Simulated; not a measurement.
# Sr2Cd4Sb4, r2SCAN: a self-consistent calculation at fixed positions

Program: an electronic-structure code (development build), plane waves with its own PAW datasets. The cell is strained, with displaced atoms. It was generated, and needn't be a real material.

## Input

Lengths are in Å, energies in eV and positions fractional. Keys for the starting density, mixing and convergence are left out.

```yaml
crystal:
  lattice:
    - [6.841194, 3.867612, -0.087353]
    - [-2.332914, 3.958572, 0.007784]
    - [-0.079015, -0.03069, 7.65907]
  atoms:
    - { symbol: Sr, position: [0.00836, 0.992557, 0.993801] }
    - { symbol: Sr, position: [0.500775, 0.48928, 0.991416] }
    - { symbol: Cd, position: [0.161444, 0.513218, 0.637826] }
    - { symbol: Cd, position: [0.669247, 0.018698, 0.624993] }
    - { symbol: Cd, position: [0.333086, 0.009834, 0.372295] }
    - { symbol: Cd, position: [0.840031, 0.524815, 0.354318] }
    - { symbol: Sb, position: [0.181578, 0.502409, 0.259106] }
    - { symbol: Sb, position: [0.671368, 0.0113, 0.254662] }
    - { symbol: Sb, position: [0.322286, 0.990091, 0.749379] }
    - { symbol: Sb, position: [0.828093, 0.495052, 0.765279] }
kpoints:
  mp_grid: { grid: [3, 4, 3], shift: [0.5, 0.0, 0.0] }
magnetization:
  spin_polarized: false
scf:
  occupations: { method: fermi_dirac, width: 0.0193 }
  lower_state_search: "off"
hamiltonian:
  pseudopotentials: { kind: paw }
  xc: r2scan
basis:
  ecutwfc: 500
```

## Result

- Free energy: -66185.0951 eV per cell, -6618.5095 eV per atom (its zero depends on the PAW datasets)
- Energy extrapolated to zero smearing: -66185.0951 eV per cell
- Valence electrons: 160
- k-points at the start of the run: 19
- Spin: not polarised

Electrons near each atom are the smooth valence density's integral over a sphere (radii in Å: Sr 1.40, Cd 1.40, Sb 1.40). The spheres may overlap, only waves up to 11 Å⁻¹ are summed, and the values aren't ionic charges.

| Atom | Electrons |
|---|---|
| Sr 1 | 8.07 |
| Sr 2 | 8.06 |
| Cd 3 | 18.83 |
| Cd 4 | 18.78 |
| Cd 5 | 18.83 |
| Cd 6 | 18.79 |
| Sb 7 | 13.34 |
| Sb 8 | 13.33 |
| Sb 9 | 13.36 |
| Sb 10 | 13.33 |

Long-wave Fourier components of the smooth valence density, as its integral over the cell times exp(-iG·r), in electrons:

| h k l | d, Å | Re | Im |
|---|---|---|---|
| 1 0 0 | 7.856 | 1.14 | -0.98 |
| 0 0 1 | 7.658 | -32.3 | -0.02 |
| 1 0 -1 | 5.545 | -0.39 | 0.57 |
| 1 0 1 | 5.424 | 2.06 | 2.29 |
| 0 1 0 | 4.594 | 0.08 | 0.55 |
| 1 -1 0 | 3.997 | -41.2 | -4.07 |
| 0 1 1 | 3.945 | -2.49 | -0.39 |
| 1 1 0 | 3.935 | -37.8 | 3.97 |
| 0 1 -1 | 3.934 | -3.69 | -0.60 |
| 2 0 0 | 3.928 | -43.4 | -0.02 |
| 0 0 2 | 3.829 | -37.7 | 4.58 |
| 1 -1 -1 | 3.564 | 33.5 | 1.96 |
| 2 0 -1 | 3.527 | 23.2 | 0.61 |
| 1 -1 1 | 3.523 | 28.1 | -4.41 |

This state isn't known to be the ground state.
